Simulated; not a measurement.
# I6PdRb2, a composed functional: a self-consistent calculation at fixed positions

Program: an electronic-structure code (development build), plane waves with its own PAW datasets. The cell is a slab in vacuum. It was generated, and needn't be a real material.

## Input

Lengths are in Å, energies in eV and positions fractional. Keys for the starting density, mixing and convergence are left out.

```yaml
crystal:
  lattice:
    - [7.642265, 0.0, 0.0]
    - [-4.079098, 7.12204, 0.0]
    - [0.0, 0.0, 19.330119]
  atoms:
    - { symbol: I, position: [0.118638, 0.358792, 0.119941] }
    - { symbol: I, position: [0.123096, 0.873854, 0.117486] }
    - { symbol: I, position: [0.449623, 0.037965, 0.296706] }
    - { symbol: I, position: [0.454694, 0.520786, 0.295114] }
    - { symbol: I, position: [0.928624, 0.519823, 0.29482] }
    - { symbol: I, position: [0.640143, 0.87609, 0.120483] }
    - { symbol: Pd, position: [0.95811, 0.033734, 0.0375] }
    - { symbol: Rb, position: [0.61538, 0.358727, 0.126153] }
    - { symbol: Rb, position: [0.942677, 0.018264, 0.294909] }
kpoints:
  mp_grid: { grid: [3, 3, 1], shift: [0.5, 0.0, 0.0] }
magnetization:
  spin_polarized: false
scf:
  occupations: { method: gaussian, width: 0.0208 }
  lower_state_search: "off"
hamiltonian:
  pseudopotentials: { kind: paw }
  xc: { exchange: { rpbe: 0.76, b88: 0.24 }, correlation: vwn5 }
basis:
  ecutwfc: 420
```

## Result

- Free energy: -59196.5847 eV per cell, -6577.3983 eV per atom (its zero depends on the PAW datasets)
- Energy extrapolated to zero smearing: -59196.5828 eV per cell
- Valence electrons: 138
- k-points at the start of the run: 5
- Spin: not polarised

Electrons near each atom are the smooth valence density's integral over a sphere (radii in Å: I 1.40, Pd 1.40, Rb 1.40). The spheres may overlap, only waves up to 11 Å⁻¹ are summed, and the values aren't ionic charges.

| Atom | Electrons |
|---|---|
| I 1 | 15.07 |
| I 2 | 15.06 |
| I 3 | 15.05 |
| I 4 | 15.01 |
| I 5 | 15.00 |
| I 6 | 15.06 |
| Pd 7 | 17.06 |
| Rb 8 | 7.44 |
| Rb 9 | 7.44 |

Long-wave Fourier components of the smooth valence density, as its integral over the cell times exp(-iG·r), in electrons:

| h k l | d, Å | Re | Im |
|---|---|---|---|
| 0 0 1 | 19.330 | 43.5 | -101 |
| 0 0 2 | 9.665 | -28.8 | -33.5 |
| 0 1 0 | 7.122 | 15.2 | 0.01 |
| 1 -1 0 | 6.835 | 11.2 | 8.46 |
| 0 1 1 | 6.683 | 24.1 | -0.62 |
| 0 1 -1 | 6.683 | 22.0 | 0.75 |
| 1 0 0 | 6.632 | 14.0 | -0.04 |
| 1 -1 1 | 6.444 | 17.6 | 15.1 |
| 1 -1 -1 | 6.444 | 16.5 | 14.6 |
| 0 0 3 | 6.443 | 18.4 | -16.4 |
| 1 0 1 | 6.273 | 21.4 | 0.70 |
| 1 0 -1 | 6.273 | 24.5 | 0.58 |
| 0 1 2 | 5.734 | 24.1 | -19.4 |
| 0 1 -2 | 5.734 | 18.8 | 16.4 |

This state isn't known to be the ground state.
